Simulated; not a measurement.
# C8Se2Au4, r2SCAN: a self-consistent calculation at fixed positions

Program: an electronic-structure code (development build), plane waves with its own PAW datasets. The cell is a known structure type with other elements put in, at an estimated volume. It was generated, and needn't be a real material.

## Input

Lengths are in Å, energies in eV and positions fractional. Keys for the starting density, mixing and convergence are left out.

```yaml
crystal:
  lattice:
    - [-2.963867, 5.087309, 0.0]
    - [2.963867, 0.0, 6.365428]
    - [2.963867, 5.087309, 0.0]
  atoms:
    - { symbol: C, position: [0.8047, 0.1066, 0.2561] }
    - { symbol: C, position: [0.3019, 0.1066, 0.1373] }
    - { symbol: C, position: [0.1373, 0.3934, 0.3019] }
    - { symbol: C, position: [0.2561, 0.3934, 0.8047] }
    - { symbol: C, position: [0.1953, 0.8934, 0.7439] }
    - { symbol: C, position: [0.6981, 0.8934, 0.8627] }
    - { symbol: C, position: [0.8627, 0.6066, 0.6981] }
    - { symbol: C, position: [0.7439, 0.6066, 0.1953] }
    - { symbol: Se, position: [0.125, 0.25, 0.125] }
    - { symbol: Se, position: [0.875, 0.75, 0.875] }
    - { symbol: Au, position: [0.4475, 0.25, 0.4475] }
    - { symbol: Au, position: [0.8025, 0.25, 0.8025] }
    - { symbol: Au, position: [0.5525, 0.75, 0.5525] }
    - { symbol: Au, position: [0.1975, 0.75, 0.1975] }
kpoints:
  mp_grid: { grid: [4, 3, 4], shift: [0.5, 0.5, 0.5] }
magnetization:
  spin_polarized: false
scf:
  occupations: { method: fermi_dirac, width: 0.0622 }
  lower_state_search: "off"
hamiltonian:
  pseudopotentials: { kind: paw }
  xc: r2scan
basis:
  ecutwfc: 500
```

## Result

- Free energy: -65580.8036 eV per cell, -4684.3431 eV per atom (its zero depends on the PAW datasets)
- Energy extrapolated to zero smearing: -65580.7529 eV per cell
- Valence electrons: 140
- k-points at the start of the run: 16
- Spin: not polarised

Electrons near each atom are the smooth valence density's integral over a sphere (radii in Å: C 1.06, Se 1.40, Au 1.40). The spheres may overlap, only waves up to 11 Å⁻¹ are summed, and the values aren't ionic charges.

| Atom | Electrons |
|---|---|
| C 1 | 3.95 |
| C 2 | 3.95 |
| C 3 | 3.95 |
| C 4 | 3.95 |
| C 5 | 3.95 |
| C 6 | 3.95 |
| C 7 | 3.95 |
| C 8 | 3.95 |
| Se 9 | 18.09 |
| Se 10 | 18.09 |
| Au 11 | 17.67 |
| Au 12 | 17.67 |
| Au 13 | 17.67 |
| Au 14 | 17.67 |

Long-wave Fourier components of the smooth valence density, as its integral over the cell times exp(-iG·r), in electrons:

| h k l | d, Å | Re | Im |
|---|---|---|---|
| 0 0 1 | 4.752 | 3.55 | 0.00 |
| 0 1 1 | 4.752 | -3.55 | 0.00 |
| 1 0 0 | 4.752 | 3.55 | 0.00 |
| 1 -1 0 | 4.752 | 3.55 | 0.00 |
| 1 1 1 | 3.974 | 4.53 | 0.00 |
| 1 -1 1 | 3.974 | -4.53 | 0.00 |
| 0 1 -1 | 3.268 | 8.26 | 0.00 |
| 0 2 1 | 3.268 | -8.26 | 0.00 |
| 1 1 0 | 3.268 | -8.26 | 0.00 |
| 1 -2 0 | 3.268 | -8.26 | 0.00 |
| 0 2 0 | 3.183 | -66.6 | 0.00 |
| 1 0 2 | 2.868 | -48.7 | 0.00 |
| 1 1 2 | 2.868 | -48.7 | 0.00 |
| 2 0 1 | 2.868 | -48.7 | 0.00 |

This state isn't known to be the ground state.
